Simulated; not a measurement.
# Sr2B2Cl6, HSE06: a self-consistent calculation at fixed positions

Program: an electronic-structure code (development build), plane waves with its own PAW datasets. The cell is a known structure type with other elements put in, at an estimated volume. It was generated, and needn't be a real material.

## Input

Lengths are in Å, energies in eV and positions fractional. Keys for the starting density, mixing and convergence are left out.

```yaml
crystal:
  lattice:
    - [6.616984, 0.0, 0.0]
    - [-3.308492, 5.73048, 0.0]
    - [0.0, 0.0, 5.209206]
  atoms:
    - { symbol: Sr, position: [0.33333, 0.66667, 0.24064] }
    - { symbol: Sr, position: [0.66667, 0.33333, 0.74064] }
    - { symbol: B, position: [0.0, 0.0, 0.99046] }
    - { symbol: B, position: [0.0, 0.0, 0.49046] }
    - { symbol: Cl, position: [0.16846, 0.33692, 0.73768] }
    - { symbol: Cl, position: [0.66308, 0.83154, 0.74047] }
    - { symbol: Cl, position: [0.16846, 0.83154, 0.74047] }
    - { symbol: Cl, position: [0.83154, 0.66308, 0.24047] }
    - { symbol: Cl, position: [0.33692, 0.16846, 0.24047] }
    - { symbol: Cl, position: [0.83154, 0.16846, 0.24047] }
kpoints:
  mp_grid: { grid: [2, 2, 2], shift: [0, 0, 0] }
magnetization:
  spin_polarized: false
scf:
  occupations: { method: gaussian, width: 0.0993 }
hamiltonian:
  pseudopotentials: { kind: paw }
  xc: hse06
basis:
  ecutwfc: 420
```

## Result

The hybrid ran on the mesh above. Its free energy and density were then corrected to a 3×3×4 mesh, by adding the change that a PBE run showed between the two meshes.

- Free energy: -13892.4132 eV per cell, -1389.2413 eV per atom (its zero depends on the PAW datasets)
- Valence electrons: 68
- k-points at the start of the run: 6
- Spin: not polarised

Electrons near each atom are the smooth valence density's integral over a sphere (radii in Å: Sr 1.40, B 1.15, Cl 1.28). The spheres may overlap, only waves up to 11 Å⁻¹ are summed, and the values aren't ionic charges.

| Atom | Electrons |
|---|---|
| Sr 1 | 7.90 |
| Sr 2 | 7.90 |
| B 3 | 2.30 |
| B 4 | 2.30 |
| Cl 5 | 6.30 |
| Cl 6 | 6.30 |
| Cl 7 | 6.30 |
| Cl 8 | 6.30 |
| Cl 9 | 6.30 |
| Cl 10 | 6.30 |

Long-wave Fourier components of the smooth valence density, as its integral over the cell times exp(-iG·r), in electrons:

| h k l | d, Å | Re | Im |
|---|---|---|---|
| 0 1 0 | 5.731 | 2.46 | 0.00 |
| 1 0 0 | 5.731 | 2.46 | 0.00 |
| 1 -1 0 | 5.731 | 2.46 | 0.00 |
| 0 0 1 | 5.209 | -0.10 | -0.01 |
| 0 1 1 | 3.855 | 1.80 | 0.17 |
| 0 1 -1 | 3.855 | -1.72 | 0.16 |
| 1 0 1 | 3.855 | -1.81 | -0.03 |
| 1 0 -1 | 3.855 | 1.73 | -0.02 |
| 1 -1 1 | 3.855 | 1.73 | 0.02 |
| 1 -1 -1 | 3.855 | -1.81 | 0.03 |
| 1 1 0 | 3.308 | 5.03 | 0.00 |
| 1 -2 0 | 3.308 | 5.03 | 0.00 |
| 2 -1 0 | 3.308 | 5.03 | 0.00 |
| 0 2 0 | 2.865 | -12.1 | 0.00 |

This state isn't known to be the ground state.
